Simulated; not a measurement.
# Rb2FeF6Na, PBE: a self-consistent calculation at fixed positions

Program: an electronic-structure code (development build), plane waves with its own PAW datasets. The cell is a known structure type with other elements put in, at an estimated volume. It was generated, and needn't be a real material.

## Input

Lengths are in Å, energies in eV and positions fractional. Keys for the starting density, mixing and convergence are left out.

```yaml
crystal:
  lattice:
    - [0.0, 4.359461, 4.359461]
    - [4.359461, 0.0, 4.359461]
    - [4.359461, 4.359461, 0.0]
  atoms:
    - { symbol: Rb, position: [0.25, 0.25, 0.25] }
    - { symbol: Rb, position: [0.75, 0.75, 0.75] }
    - { symbol: Fe, position: [0.0, 0.0, 0.0] }
    - { symbol: F, position: [0.7769, 0.2231, 0.2231] }
    - { symbol: F, position: [0.2231, 0.7769, 0.2231] }
    - { symbol: F, position: [0.2231, 0.7769, 0.7769] }
    - { symbol: F, position: [0.7769, 0.2231, 0.7769] }
    - { symbol: F, position: [0.2231, 0.2231, 0.7769] }
    - { symbol: F, position: [0.7769, 0.7769, 0.2231] }
    - { symbol: Na, position: [0.5, 0.5, 0.5] }
kpoints:
  mp_grid: { grid: [4, 4, 4], shift: [0.0, 0.0, 0.0] }
magnetization:
  spin_polarized: false
scf:
  occupations: { method: methfessel_paxton, width: 0.168 }
  lower_state_search: "off"
hamiltonian:
  pseudopotentials: { kind: paw }
  xc: pbe
basis:
  ecutwfc: 420
```

## Result

- Free energy: -17359.8384 eV per cell, -1735.9838 eV per atom (its zero depends on the PAW datasets)
- Energy extrapolated to zero smearing: -17359.8216 eV per cell
- Valence electrons: 85
- k-points at the start of the run: 8
- Spin: not polarised

Electrons near each atom are the smooth valence density's integral over a sphere (radii in Å: Rb 1.40, Fe 1.40, F 0.96, Na 1.40). The spheres may overlap, only waves up to 11 Å⁻¹ are summed, and the values aren't ionic charges.

| Atom | Electrons |
|---|---|
| Rb 1 | 7.45 |
| Rb 2 | 7.45 |
| Fe 3 | 16.21 |
| F 4 | 6.68 |
| F 5 | 6.68 |
| F 6 | 6.68 |
| F 7 | 6.68 |
| F 8 | 6.68 |
| F 9 | 6.68 |
| Na 10 | 8.24 |

Long-wave Fourier components of the smooth valence density, as its integral over the cell times exp(-iG·r), in electrons:

| h k l | d, Å | Re | Im |
|---|---|---|---|
| 0 0 1 | 5.034 | 12.5 | 0.00 |
| 0 1 0 | 5.034 | 12.5 | 0.00 |
| 1 0 0 | 5.034 | 12.5 | 0.00 |
| 1 1 1 | 5.034 | 12.5 | 0.00 |
| 0 1 1 | 4.359 | 22.1 | 0.00 |
| 1 0 1 | 4.359 | 22.1 | 0.00 |
| 1 1 0 | 4.359 | 22.1 | 0.00 |
| 0 1 -1 | 3.083 | 16.8 | 0.00 |
| 1 0 -1 | 3.083 | 16.8 | 0.00 |
| 1 1 2 | 3.083 | 16.8 | 0.00 |
| 1 -1 0 | 3.083 | 16.8 | 0.00 |
| 1 2 1 | 3.083 | 16.8 | 0.00 |
| 2 1 1 | 3.083 | 16.8 | 0.00 |
| 0 1 2 | 2.629 | 2.57 | 0.00 |

This state isn't known to be the ground state.
